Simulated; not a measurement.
# TaInTe4Ag2, PBE: a self-consistent calculation at fixed positions

Program: an electronic-structure code (development build), plane waves with its own PAW datasets. The cell is a crystal's, with a point defect. It was generated, and needn't be a real material.

## Input

Lengths are in Å, energies in eV and positions fractional. Keys for the starting density, mixing and convergence are left out.

```yaml
crystal:
  lattice:
    - [0.00773, 6.538359, 0.00344]
    - [6.56227, 0.00773, 0.00418]
    - [3.280917, 3.269684, -6.401519]
  atoms:
    - { symbol: Ta, position: [0.534765, 0.53805, 0.961543] }
    - { symbol: In, position: [0.257206, 0.761417, 0.495769] }
    - { symbol: Te, position: [0.364269, 0.372391, 0.752146] }
    - { symbol: Te, position: [0.611923, 0.099621, 0.263112] }
    - { symbol: Te, position: [0.894794, 0.873229, 0.751244] }
    - { symbol: Te, position: [0.113275, 0.60837, 0.279342] }
    - { symbol: Ag, position: [0.986212, 0.99379, 0.031914] }
    - { symbol: Ag, position: [0.730807, 0.241921, 0.511138] }
kpoints:
  mp_grid: { grid: [3, 3, 3], shift: [0.0, 0.0, 0.0] }
magnetization:
  spin_polarized: false
scf:
  occupations: { method: fermi_dirac }
  lower_state_search: "off"
hamiltonian:
  pseudopotentials: { kind: paw }
  xc: pbe
basis:
  ecutwfc: 420
```

## Result

- Free energy: -58629.8583 eV per cell, -7328.7323 eV per atom (its zero depends on the PAW datasets)
- Energy extrapolated to zero smearing: -58629.7528 eV per cell
- Valence electrons: 128
- k-points at the start of the run: 14
- Spin: not polarised

Electrons near each atom are the smooth valence density's integral over a sphere (radii in Å: Ta 1.40, In 1.40, Te 1.40, Ag 1.40). The spheres may overlap, only waves up to 11 Å⁻¹ are summed, and the values aren't ionic charges.

| Atom | Electrons |
|---|---|
| Ta 1 | 10.87 |
| In 2 | 11.59 |
| Te 3 | 14.14 |
| Te 4 | 14.18 |
| Te 5 | 14.22 |
| Te 6 | 14.11 |
| Ag 7 | 18.03 |
| Ag 8 | 18.00 |

Long-wave Fourier components of the smooth valence density, as its integral over the cell times exp(-iG·r), in electrons:

| h k l | d, Å | Re | Im |
|---|---|---|---|
| 0 0 1 | 6.405 | -4.35 | 0.34 |
| 0 1 0 | 5.844 | 8.78 | -2.29 |
| 0 1 1 | 5.838 | 7.50 | 1.72 |
| 1 0 0 | 5.826 | 5.74 | 7.60 |
| 1 0 1 | 5.821 | 8.17 | -5.29 |
| 1 1 1 | 4.637 | -0.80 | -1.37 |
| 1 -1 0 | 4.626 | -0.68 | -0.11 |
| 1 1 0 | 3.759 | 40.3 | 43.7 |
| 1 1 2 | 3.753 | 43.2 | -48.0 |
| 1 -1 1 | 3.751 | 50.7 | 44.3 |
| 1 -1 -1 | 3.750 | 46.1 | -40.4 |
| 0 1 -1 | 3.581 | 4.70 | 12.1 |
| 0 1 2 | 3.577 | 2.43 | -14.1 |
| 1 0 -1 | 3.577 | 7.57 | 1.25 |

This state isn't known to be the ground state.
